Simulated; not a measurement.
# Se4CrHf, a composed functional: a self-consistent calculation at fixed positions

Program: an electronic-structure code (development build), plane waves with its own PAW datasets. The cell is a known structure type with other elements put in, at an estimated volume. It was generated, and needn't be a real material.

## Input

Lengths are in Å, energies in eV and positions fractional. Keys for the starting density, mixing and convergence are left out.

```yaml
crystal:
  lattice:
    - [6.080194, 0.0, 0.0]
    - [0.0, 3.657087, 0.0]
    - [0.0, 0.0, 6.179869]
  atoms:
    - { symbol: Se, position: [0.25, 0.0, 0.33] }
    - { symbol: Se, position: [0.75, 0.0, 0.67] }
    - { symbol: Cr, position: [0.0, 0.0, 0.0] }
    - { symbol: Se, position: [0.25, 0.5, 0.83] }
    - { symbol: Se, position: [0.75, 0.5, 0.17] }
    - { symbol: Hf, position: [0.0, 0.5, 0.5] }
kpoints:
  mp_grid: { grid: [2, 3, 2], shift: [0, 0, 0] }
magnetization:
  spin_polarized: false
scf:
  occupations: { method: fermi_dirac }
hamiltonian:
  pseudopotentials: { kind: paw }
  xc:
    exchange: hjs_pbesol
    correlation: pbesol
    exx: { coeff: 0.337, omega: 0.165 }
basis:
  ecutwfc: 420
```

## Result

The hybrid ran on the mesh above. Its free energy and density were then corrected to a 3×5×3 mesh, by adding the change that a PBEsol run showed between the two meshes.

- Free energy: -40776.9563 eV per cell, -6796.1594 eV per atom (its zero depends on the PAW datasets)
- Valence electrons: 104
- k-points at the start of the run: 8
- Spin: not polarised

Electrons near each atom are the smooth valence density's integral over a sphere (radii in Å: Se 1.40, Cr 1.40, Hf 1.40). The spheres may overlap, only waves up to 11 Å⁻¹ are summed, and the values aren't ionic charges.

| Atom | Electrons |
|---|---|
| Se 1 | 15.14 |
| Se 2 | 15.14 |
| Cr 3 | 13.17 |
| Se 4 | 15.05 |
| Se 5 | 15.05 |
| Hf 6 | 24.13 |

Long-wave Fourier components of the smooth valence density, as its integral over the cell times exp(-iG·r), in electrons:

| h k l | d, Å | Re | Im |
|---|---|---|---|
| 0 0 1 | 6.180 | -10.7 | 0.00 |
| 1 0 0 | 6.080 | 35.4 | 0.00 |
| 1 0 1 | 4.334 | -9.66 | 0.00 |
| 1 0 -1 | 4.334 | -9.66 | 0.00 |
| 0 1 0 | 3.657 | -8.97 | 0.00 |
| 0 1 1 | 3.147 | 5.79 | 0.00 |
| 0 1 -1 | 3.147 | 5.79 | 0.00 |
| 1 1 0 | 3.134 | -8.23 | 0.00 |
| 1 -1 0 | 3.134 | -8.23 | 0.00 |
| 0 0 2 | 3.090 | 3.29 | 0.00 |
| 2 0 0 | 3.040 | -16.9 | 0.00 |
| 1 1 1 | 2.795 | -11.1 | 0.00 |
| 1 1 -1 | 2.795 | 61.6 | 0.00 |
| 1 -1 1 | 2.795 | -11.1 | 0.00 |

This state isn't known to be the ground state.
